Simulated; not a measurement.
# RuBe2, LDA with spin-orbit coupling: a self-consistent calculation at fixed positions

Program: an electronic-structure code (development build), plane waves with its own PAW datasets. The cell is a known structure type with other elements put in, at an estimated volume. It was generated, and needn't be a real material.

## Input

Lengths are in Å, energies in eV and positions fractional. Keys for the starting density, mixing and convergence are left out.

```yaml
crystal:
  lattice:
    - [3.47066192, 0.0, 0.0]
    - [0.0, 3.47066192, 0.0]
    - [0.0, 0.0, 2.28632052]
  atoms:
    - { symbol: Ru, position: [0.0, 0.0, 0.0], spin: 2, spin_axis: [0.0, 0.0, 1.0] }
    - { symbol: Be, position: [0.0, 0.5, 0.5] }
    - { symbol: Be, position: [0.5, 0.0, 0.5] }
kpoints:
  mp_grid: { grid: [5, 5, 8], shift: [0.5, 0.5, 0.5] }
magnetization:
  noncollinear: true
  spin_orbit: true
scf:
  occupations: { method: fermi_dirac }
hamiltonian:
  pseudopotentials: { kind: paw_fr }
  xc: lda
basis:
  ecutwfc: 420
```

## Result

- Free energy: -5933.6371 eV per cell, -1977.8790 eV per atom (its zero depends on the PAW datasets)
- Energy extrapolated to zero smearing: -5933.6078 eV per cell
- Valence electrons: 20
- k-points at the start of the run: 24
- Spin: spinor wavefunctions, with every site's spin moment under 0.01 μB

Electrons near each atom are the smooth valence density's integral over a sphere (radii in Å: Ru 1.40, Be 1.31). The spheres may overlap, only waves up to 11 Å⁻¹ are summed, and the values aren't ionic charges.

| Atom | Electrons |
|---|---|
| Ru 1 | 16.67 |
| Be 2 | 3.45 |
| Be 3 | 3.45 |

Long-wave Fourier components of the smooth valence density, as its integral over the cell times exp(-iG·r), in electrons:

| h k l | d, Å | Re | Im |
|---|---|---|---|
| 0 1 0 | 3.471 | 10.9 | 0.00 |
| 1 0 0 | 3.471 | 10.9 | 0.00 |
| 1 1 0 | 2.454 | 7.10 | 0.00 |
| 1 -1 0 | 2.454 | 7.10 | 0.00 |
| 0 0 1 | 2.286 | 6.73 | 0.00 |
| 0 1 1 | 1.909 | 5.22 | 0.00 |
| 0 1 -1 | 1.909 | 5.22 | 0.00 |
| 1 0 1 | 1.909 | 5.22 | 0.00 |
| 1 0 -1 | 1.909 | 5.22 | 0.00 |
| 0 2 0 | 1.735 | 4.35 | 0.00 |
| 2 0 0 | 1.735 | 4.35 | 0.00 |
| 1 1 1 | 1.673 | 3.97 | 0.00 |
| 1 1 -1 | 1.673 | 3.97 | 0.00 |
| 1 -1 1 | 1.673 | 3.97 | 0.00 |

This state isn't known to be the ground state.
